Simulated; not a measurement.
# Na2N4P2, r2SCAN: a self-consistent calculation at fixed positions

Program: an electronic-structure code (development build), plane waves with its own PAW datasets. The cell is a known structure type with other elements put in, at an estimated volume, with no exact symmetry. It was generated, and needn't be a real material.

## Input

Lengths are in Å, energies in eV and positions fractional. Keys for the starting density, mixing and convergence are left out.

```yaml
crystal:
  lattice:
    - [-2.45932146, 2.43738472, 3.44283978]
    - [2.42837869, -2.4315144, 3.41660158]
    - [2.46290584, 2.43509878, -3.43865581]
  atoms:
    - { symbol: Na, position: [0.501039, 0.514369, 0.003415] }
    - { symbol: Na, position: [0.23982, 0.745138, 0.483466] }
    - { symbol: "N", position: [0.374004, 0.252498, 0.373009] }
    - { symbol: "N", position: [0.7538, 0.132321, 0.137004] }
    - { symbol: "N", position: [0.883353, 0.004094, 0.637189] }
    - { symbol: "N", position: [0.997395, 0.612473, 0.883115] }
    - { symbol: P, position: [0.012888, 0.020417, 0.026652] }
    - { symbol: P, position: [0.745842, 0.245659, 0.48916] }
kpoints:
  mp_grid: { grid: [5, 5, 5], shift: [0.0, 0.0, 0.0] }
magnetization:
  spin_polarized: false
scf:
  occupations: { method: fermi_dirac }
  lower_state_search: "off"
hamiltonian:
  pseudopotentials: { kind: paw }
  xc: r2scan
basis:
  ecutwfc: 500
```

## Result

- Free energy: -6040.5861 eV per cell, -755.0733 eV per atom (its zero depends on the PAW datasets)
- Energy extrapolated to zero smearing: -6040.5861 eV per cell
- Valence electrons: 48
- k-points at the start of the run: 63
- Spin: not polarised

Electrons near each atom are the smooth valence density's integral over a sphere (radii in Å: Na 1.40, N 1.02, P 1.39). The spheres may overlap, only waves up to 11 Å⁻¹ are summed, and the values aren't ionic charges.

| Atom | Electrons |
|---|---|
| Na 1 | 8.54 |
| Na 2 | 8.57 |
| N 3 | 5.56 |
| N 4 | 5.53 |
| N 5 | 5.41 |
| N 6 | 5.36 |
| P 7 | 7.99 |
| P 8 | 8.23 |

Long-wave Fourier components of the smooth valence density, as the integral over the cell of the density times exp(-iG·r), in electrons:

| h k l | d, Å | Re | Im |
|---|---|---|---|
| 1 0 -1 | 3.999 | -0.35 | 0.77 |
| 1 0 0 | 3.975 | 0.01 | -0.95 |
| 0 1 -1 | 3.969 | -1.48 | -0.24 |
| 0 1 0 | 3.966 | -1.32 | 0.60 |
| 0 0 1 | 3.454 | 0.19 | -1.52 |
| 1 -1 0 | 3.449 | -0.12 | 0.55 |
| 1 1 -1 | 3.430 | -0.71 | -0.56 |
| 1 -1 -1 | 2.446 | 8.03 | 0.11 |
| 2 0 -1 | 2.441 | 13.9 | -8.14 |
| 1 1 -2 | 2.440 | 13.1 | 7.32 |
| 1 -1 1 | 2.436 | 7.71 | 1.38 |
| 1 1 0 | 2.428 | 13.8 | 7.62 |
| 0 2 -1 | 2.423 | 14.2 | -10.2 |
| 1 0 -2 | 2.088 | -11.3 | -4.51 |

This state isn't known to be the ground state.
